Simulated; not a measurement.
# Sc2Ru4, PBE: a self-consistent calculation at fixed positions

Program: an electronic-structure code (development build), plane waves with its own PAW datasets. The cell is a known structure type with other elements put in, then strained and with its atoms displaced. It was generated, and needn't be a real material.

## Input

Lengths are in Å, energies in eV and positions fractional. Keys for the starting density, mixing and convergence are left out.

```yaml
crystal:
  lattice:
    - [0.046847, 3.673328, 3.576744]
    - [3.655056, 0.094531, 3.52906]
    - [3.793777, 3.764365, -0.04419]
  atoms:
    - { symbol: Sc, position: [0.973582, 0.053404, 0.98219] }
    - { symbol: Sc, position: [0.222129, 0.223622, 0.266132] }
    - { symbol: Ru, position: [0.601798, 0.609205, 0.636849] }
    - { symbol: Ru, position: [0.117449, 0.603686, 0.672284] }
    - { symbol: Ru, position: [0.580547, 0.647919, 0.134224] }
    - { symbol: Ru, position: [0.631201, 0.117563, 0.60771] }
kpoints:
  mp_grid: { grid: [4, 5, 4], shift: [0.5, 0.0, 0.0] }
magnetization:
  spin_polarized: false
scf:
  occupations: { method: fermi_dirac }
  lower_state_search: "off"
hamiltonian:
  pseudopotentials: { kind: paw }
  xc: pbe
basis:
  ecutwfc: 420
```

## Result

- Free energy: -27787.9018 eV per cell, -4631.3170 eV per atom (its zero depends on the PAW datasets)
- Energy extrapolated to zero smearing: -27787.7943 eV per cell
- Valence electrons: 86
- k-points at the start of the run: 40
- Spin: not polarised

Electrons near each atom are the smooth valence density's integral over a sphere (radii in Å: Sc 1.40, Ru 1.40). The spheres may overlap, only waves up to 11 Å⁻¹ are summed, and the values aren't ionic charges.

| Atom | Electrons |
|---|---|
| Sc 1 | 9.66 |
| Sc 2 | 9.65 |
| Ru 3 | 15.42 |
| Ru 4 | 15.47 |
| Ru 5 | 15.34 |
| Ru 6 | 15.45 |

Long-wave Fourier components of the smooth valence density, as its integral over the cell times exp(-iG·r), in electrons:

| h k l | d, Å | Re | Im |
|---|---|---|---|
| 0 0 1 | 4.315 | -8.02 | 11.6 |
| 1 1 1 | 4.246 | -12.0 | -9.18 |
| 1 0 0 | 4.179 | -10.4 | 7.36 |
| 0 1 0 | 4.105 | -8.46 | 6.08 |
| 0 1 1 | 3.697 | -1.20 | -2.34 |
| 1 0 1 | 3.668 | 1.64 | 0.94 |
| 1 1 0 | 3.574 | 2.43 | -3.43 |
| 1 1 2 | 2.672 | 10.3 | -1.44 |
| 1 0 -1 | 2.603 | 11.4 | -3.18 |
| 2 1 1 | 2.562 | 10.2 | 4.24 |
| 0 1 -1 | 2.557 | 9.15 | 5.11 |
| 1 -1 0 | 2.541 | 9.33 | 7.76 |
| 1 2 1 | 2.538 | 10.2 | -3.84 |
| 0 1 2 | 2.268 | 19.3 | 8.65 |

This state isn't known to be the ground state.
